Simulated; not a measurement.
# S4Cs2Fe2, r2SCAN: a self-consistent calculation at fixed positions

Program: an electronic-structure code (development build), plane waves with its own PAW datasets. The cell is strained, with displaced atoms. It was generated, and needn't be a real material. It carries a charge of +2 e.

## Input

Lengths are in Å, energies in eV and positions fractional. Keys for the starting density, mixing and convergence are left out.

```yaml
crystal:
  lattice:
    - [-0.023186, -0.002403, 5.581031]
    - [7.209158, 0.001662, -0.030502]
    - [3.617561, 6.103703, -2.808408]
  atoms:
    - { symbol: S, position: [0.018098, 0.244458, 0.977035] }
    - { symbol: S, position: [0.995682, 0.79278, 0.979714] }
    - { symbol: Cs, position: [0.306705, 0.698085, 0.66155] }
    - { symbol: Cs, position: [0.635727, 0.309243, 0.330303] }
    - { symbol: Fe, position: [0.259197, 0.00376, 0.039742] }
    - { symbol: Fe, position: [0.702935, 0.001458, 0.974787] }
    - { symbol: S, position: [0.627073, 0.845302, 0.273438] }
    - { symbol: S, position: [0.327839, 0.138783, 0.722883] }
kpoints:
  mp_grid: { grid: [4, 3, 3], shift: [0.0, 0.5, 0.0] }
magnetization:
  spin_polarized: false
scf:
  occupations: { method: cold, width: 0.0275 }
  lower_state_search: "off"
hamiltonian:
  pseudopotentials: { kind: paw }
  xc: r2scan
total_charge: 2
basis:
  ecutwfc: 500
```

## Result

- Free energy: -23981.2303 eV per cell, -2997.6538 eV per atom (its zero depends on the PAW datasets)
- Energy extrapolated to zero smearing: -23981.2300 eV per cell
- Valence electrons: 72
- k-points at the start of the run: 19
- Spin: not polarised

Electrons near each atom are the smooth valence density's integral over a sphere (radii in Å: S 1.32, Cs 1.40, Fe 1.40). The spheres may overlap, only waves up to 11 Å⁻¹ are summed, and the values aren't ionic charges.

| Atom | Electrons |
|---|---|
| S 1 | 5.34 |
| S 2 | 5.20 |
| Cs 3 | 6.63 |
| Cs 4 | 6.63 |
| Fe 5 | 16.50 |
| Fe 6 | 15.92 |
| S 7 | 5.39 |
| S 8 | 5.27 |

Long-wave Fourier components of the smooth valence density, as the integral over the cell of the density times exp(-iG·r), in electrons:

| h k l | d, Å | Re | Im |
|---|---|---|---|
| 0 1 1 | 6.208 | 28.3 | -1.29 |
| 0 1 0 | 6.206 | 32.0 | -0.24 |
| 0 0 1 | 6.102 | 29.8 | -0.14 |
| 1 0 -1 | 5.077 | -2.30 | -3.15 |
| 1 0 0 | 5.074 | -7.08 | -2.81 |
| 1 -1 -1 | 4.431 | 4.87 | 1.18 |
| 1 1 0 | 4.395 | -2.17 | -0.53 |
| 0 2 1 | 3.604 | 32.1 | -0.71 |
| 1 -1 -2 | 3.587 | 4.50 | 0.52 |
| 1 -1 0 | 3.584 | -5.85 | -1.32 |
| 1 1 -1 | 3.567 | -3.43 | -0.63 |
| 1 1 1 | 3.566 | -10.3 | -0.83 |
| 0 1 2 | 3.543 | 26.1 | -2.40 |
| 0 1 -1 | 3.542 | 27.2 | -0.16 |

This state isn't known to be the ground state. Spin polarisation was switched off, and a magnetic state may lie much lower.
